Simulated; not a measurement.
# Li2TlMgRbNbO3, PBE: a self-consistent calculation at fixed positions

Program: an electronic-structure code (development build), plane waves with its own PAW datasets. The cell is a stack of two films. It was generated, and needn't be a real material.

## Input

Lengths are in Å, energies in eV and positions fractional. Keys for the starting density, mixing and convergence are left out.

```yaml
crystal:
  lattice:
    - [4.225539, 0.112729, 0.029878]
    - [-0.161696, -5.983949, 0.06189]
    - [0.039773, -0.057437, 5.751413]
  atoms:
    - { symbol: Li, position: [0.088588, 0.247369, 0.24013] }
    - { symbol: Li, position: [0.04892, 0.772676, 0.256624] }
    - { symbol: Tl, position: [0.567583, 0.512127, 0.243118] }
    - { symbol: Mg, position: [0.537995, 0.981135, 0.262446] }
    - { symbol: Rb, position: [0.40449, 0.295781, 0.788058] }
    - { symbol: Nb, position: [0.928329, 0.776368, 0.850189] }
    - { symbol: O, position: [0.457455, 0.830547, 0.780669] }
    - { symbol: O, position: [0.91351, 0.072129, 0.561214] }
    - { symbol: O, position: [0.928606, 0.543928, 0.590621] }
kpoints:
  mp_grid: { grid: [4, 3, 3], shift: [0.0, 0.0, 0.0] }
magnetization:
  spin_polarized: false
scf:
  occupations: { method: gaussian, width: 0.1905 }
  lower_state_search: "off"
hamiltonian:
  pseudopotentials: { kind: paw }
  xc: pbe
total_charge: -1
basis:
  ecutwfc: 420
```

## Result

- Free energy: -23288.9611 eV per cell, -2587.6623 eV per atom (its zero depends on the PAW datasets)
- Energy extrapolated to zero smearing: -23288.9241 eV per cell
- Valence electrons: 70
- k-points at the start of the run: 19
- Spin: not polarised

Electrons near each atom are the smooth valence density's integral over a sphere (radii in Å: Li 1.40, Tl 1.40, Mg 1.40, Rb 1.40, Nb 1.40, O 0.95). The spheres may overlap, only waves up to 11 Å⁻¹ are summed, and the values aren't ionic charges.

| Atom | Electrons |
|---|---|
| Li 1 | 3.01 |
| Li 2 | 3.30 |
| Tl 3 | 11.53 |
| Mg 4 | 9.03 |
| Rb 5 | 7.61 |
| Nb 6 | 11.26 |
| O 7 | 5.60 |
| O 8 | 5.52 |
| O 9 | 5.57 |

Long-wave Fourier components of the smooth valence density, as its integral over the cell times exp(-iG·r), in electrons:

| h k l | d, Å | Re | Im |
|---|---|---|---|
| 0 1 0 | 5.976 | 0.56 | 9.51 |
| 0 0 1 | 5.750 | -1.16 | 1.39 |
| 1 0 0 | 4.221 | -4.68 | 8.09 |
| 0 1 1 | 4.188 | -4.55 | 7.41 |
| 0 1 -1 | 4.101 | 4.12 | 3.60 |
| 1 -1 0 | 3.539 | 5.37 | -5.59 |
| 1 0 1 | 3.427 | -2.60 | 8.71 |
| 1 0 -1 | 3.379 | -7.44 | -14.6 |
| 1 1 0 | 3.363 | -5.36 | 4.01 |
| 1 -1 1 | 3.014 | 7.70 | -2.91 |
| 1 -1 -1 | 3.014 | 0.10 | -6.12 |
| 0 2 0 | 2.988 | 4.38 | 3.41 |
| 1 1 1 | 2.933 | -7.83 | 0.36 |
| 0 0 2 | 2.875 | -21.6 | 2.41 |

This state isn't known to be the ground state.
